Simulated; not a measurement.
# RbO3Pr, r2SCAN +U with spin-orbit coupling: a self-consistent calculation at fixed positions

Program: an electronic-structure code (development build), plane waves with its own PAW datasets. The cell is a known structure type with other elements put in, at an estimated volume. It was generated, and needn't be a real material.

## Input

Lengths are in Å, energies in eV and positions fractional. Keys for the starting density, mixing and convergence are left out.

```yaml
crystal:
  lattice:
    - [4.410962, 0.0, 0.0]
    - [0.0, 4.410962, 0.0]
    - [0.0, 0.0, 4.410962]
  atoms:
    - { symbol: Rb, position: [0.5, 0.5, 0.5] }
    - { symbol: O, position: [0.5, 0.0, 0.0] }
    - { symbol: O, position: [0.0, 0.5, 0.0] }
    - { symbol: O, position: [0.0, 0.0, 0.5] }
    - { symbol: Pr, position: [0.0, 0.0, 0.0], spin: 2, spin_axis: [1.0, 0.0, 0.0] }
kpoints:
  mp_grid: { grid: [4, 4, 4], shift: [0.5, 0.5, 0.5] }
magnetization:
  noncollinear: true
  spin_orbit: true
scf:
  occupations: { method: cold, width: 0.0134 }
hamiltonian:
  pseudopotentials: { kind: paw_fr }
  xc: r2scan
  hubbard:
    projectors: all-electron-ortho-atomic
    sites: [{ species: Pr, l: f, u: 3.1, j: 0.44 }]
basis:
  ecutwfc: 500
```

## Result

- Free energy: -11915.9745 eV per cell, -2383.1949 eV per atom (its zero depends on the PAW datasets)
- Energy extrapolated to zero smearing: -11915.9745 eV per cell
- Valence electrons: 40
- k-points at the start of the run: 6
- Spin: spinor wavefunctions
- Total spin moment of the cell: about (0.0, 0.0, 0.0) μB

Electrons near each atom are the smooth valence density's integral over a sphere (radii in Å: Rb 1.40, O 0.95, Pr 1.40). The spheres may overlap, only waves up to 11 Å⁻¹ are summed, and the values aren't ionic charges. The spin moments are the program's own, under a smooth weight round each atom that overlaps its neighbours', so an atom can show some of a neighbour's spin and they needn't add up to the total.

| Atom | Electrons | Spin moment (x, y, z), μB |
|---|---|---|
| Rb 1 | 7.47 | 0.00, 0.00, 0.00 |
| O 2 | 5.61 | -0.38, 0.00, 0.00 |
| O 3 | 5.61 | -0.37, 0.00, 0.00 |
| O 4 | 5.61 | -0.37, 0.00, 0.00 |
| Pr 5 | 10.67 | 1.16, 0.00, 0.00 |

Eigenvalues of the Hubbard occupation matrices (spin and orbital together):

- Pr 5 4f: 0.00 0.02 0.02 0.02 0.03 0.03 0.03 0.07 0.07 0.08 0.17 0.17 0.19 1.00

Long-wave Fourier components of the smooth valence density, as its integral over the cell times exp(-iG·r), in electrons:

| h k l | d, Å | Re | Im |
|---|---|---|---|
| 0 0 1 | 4.411 | 7.64 | 0.00 |
| 0 1 0 | 4.411 | 7.64 | 0.00 |
| 1 0 0 | 4.411 | 7.65 | 0.00 |
| 0 1 1 | 3.119 | 5.56 | 0.00 |
| 0 1 -1 | 3.119 | 5.56 | 0.00 |
| 1 0 1 | 3.119 | 5.56 | 0.00 |
| 1 0 -1 | 3.119 | 5.56 | 0.00 |
| 1 1 0 | 3.119 | 5.56 | 0.00 |
| 1 -1 0 | 3.119 | 5.56 | 0.00 |
| 1 1 1 | 2.547 | -10.9 | 0.00 |
| 1 1 -1 | 2.547 | -10.9 | 0.00 |
| 1 -1 1 | 2.547 | -10.9 | 0.00 |
| 1 -1 -1 | 2.547 | -10.9 | 0.00 |
| 0 0 2 | 2.205 | 15.8 | 0.00 |

This state isn't known to be the ground state. An open f shell has many self-consistent states, and a run often ends in a higher one.
